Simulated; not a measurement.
# S2O8H4, PBE: a self-consistent calculation at fixed positions

Program: an electronic-structure code (development build), plane waves with its own PAW datasets. The cell is strained, with displaced atoms. It was generated, and needn't be a real material.

## Input

Lengths are in Å, energies in eV and positions fractional. Keys for the starting density, mixing and convergence are left out.

```yaml
crystal:
  lattice:
    - [0.027474, 4.589634, 0.016336]
    - [4.003631, -2.270886, 0.042231]
    - [-1.034653, 2.261422, -7.980209]
  atoms:
    - { symbol: S, position: [0.115284, 0.757243, 0.738327] }
    - { symbol: S, position: [0.928955, 0.251518, 0.252722] }
    - { symbol: O, position: [0.741224, 0.474264, 0.824351] }
    - { symbol: O, position: [0.054107, 0.959439, 0.671379] }
    - { symbol: O, position: [0.260082, 0.507094, 0.185725] }
    - { symbol: O, position: [0.925502, 0.005491, 0.318234] }
    - { symbol: O, position: [0.29547, 0.907215, 0.882696] }
    - { symbol: O, position: [0.252579, 0.577741, 0.595499] }
    - { symbol: O, position: [0.727839, 0.100266, 0.116336] }
    - { symbol: O, position: [0.734487, 0.404287, 0.399062] }
    - { symbol: H, position: [0.482193, 0.129178, 0.864963] }
    - { symbol: H, position: [0.262694, 0.408159, 0.642009] }
    - { symbol: H, position: [0.530863, 0.900668, 0.136681] }
    - { symbol: H, position: [0.769345, 0.618938, 0.362356] }
kpoints:
  mp_grid: { grid: [5, 5, 3], shift: [0.0, 0.0, 0.0] }
magnetization:
  spin_polarized: false
scf:
  occupations: { method: fermi_dirac }
hamiltonian:
  pseudopotentials: { kind: paw }
  xc: pbe
basis:
  ecutwfc: 420
```

## Result

- Free energy: -6400.4170 eV per cell, -457.1726 eV per atom (its zero depends on the PAW datasets)
- Energy extrapolated to zero smearing: -6400.4170 eV per cell
- Valence electrons: 64
- k-points at the start of the run: 38
- Spin: not polarised

Electrons near each atom are the smooth valence density's integral over a sphere (radii in Å: S 1.32, O 0.95, H 0.66). The spheres may overlap, only waves up to 11 Å⁻¹ are summed, and the values aren't ionic charges.

| Atom | Electrons |
|---|---|
| S 1 | 10.18 |
| S 2 | 10.58 |
| O 3 | 5.72 |
| O 4 | 6.08 |
| O 5 | 5.93 |
| O 6 | 6.10 |
| O 7 | 6.11 |
| O 8 | 6.13 |
| O 9 | 6.17 |
| O 10 | 6.00 |
| H 11 | 1.04 |
| H 12 | 1.00 |
| H 13 | 1.12 |
| H 14 | 0.89 |

Long-wave Fourier components of the smooth valence density, as its integral over the cell times exp(-iG·r), in electrons:

| h k l | d, Å | Re | Im |
|---|---|---|---|
| 0 0 1 | 7.974 | -1.48 | -0.45 |
| 0 0 2 | 3.987 | -15.3 | -0.13 |
| 0 1 0 | 3.977 | -0.43 | -0.23 |
| 1 0 0 | 3.947 | 10.3 | 0.22 |
| 1 -1 1 | 3.900 | 12.3 | -1.22 |
| 1 0 1 | 3.805 | 4.53 | -0.08 |
| 1 -1 0 | 3.783 | -7.15 | 0.32 |
| 0 1 -1 | 3.780 | 17.7 | -0.87 |
| 0 1 1 | 3.372 | -5.96 | -0.85 |
| 1 0 -1 | 3.319 | -16.0 | 1.12 |
| 1 -1 2 | 3.278 | 14.5 | -1.34 |
| 1 0 2 | 3.081 | -19.3 | -1.35 |
| 1 -1 -1 | 3.079 | -21.6 | 1.62 |
| 0 1 -2 | 3.041 | -2.99 | 0.11 |

This state isn't known to be the ground state.
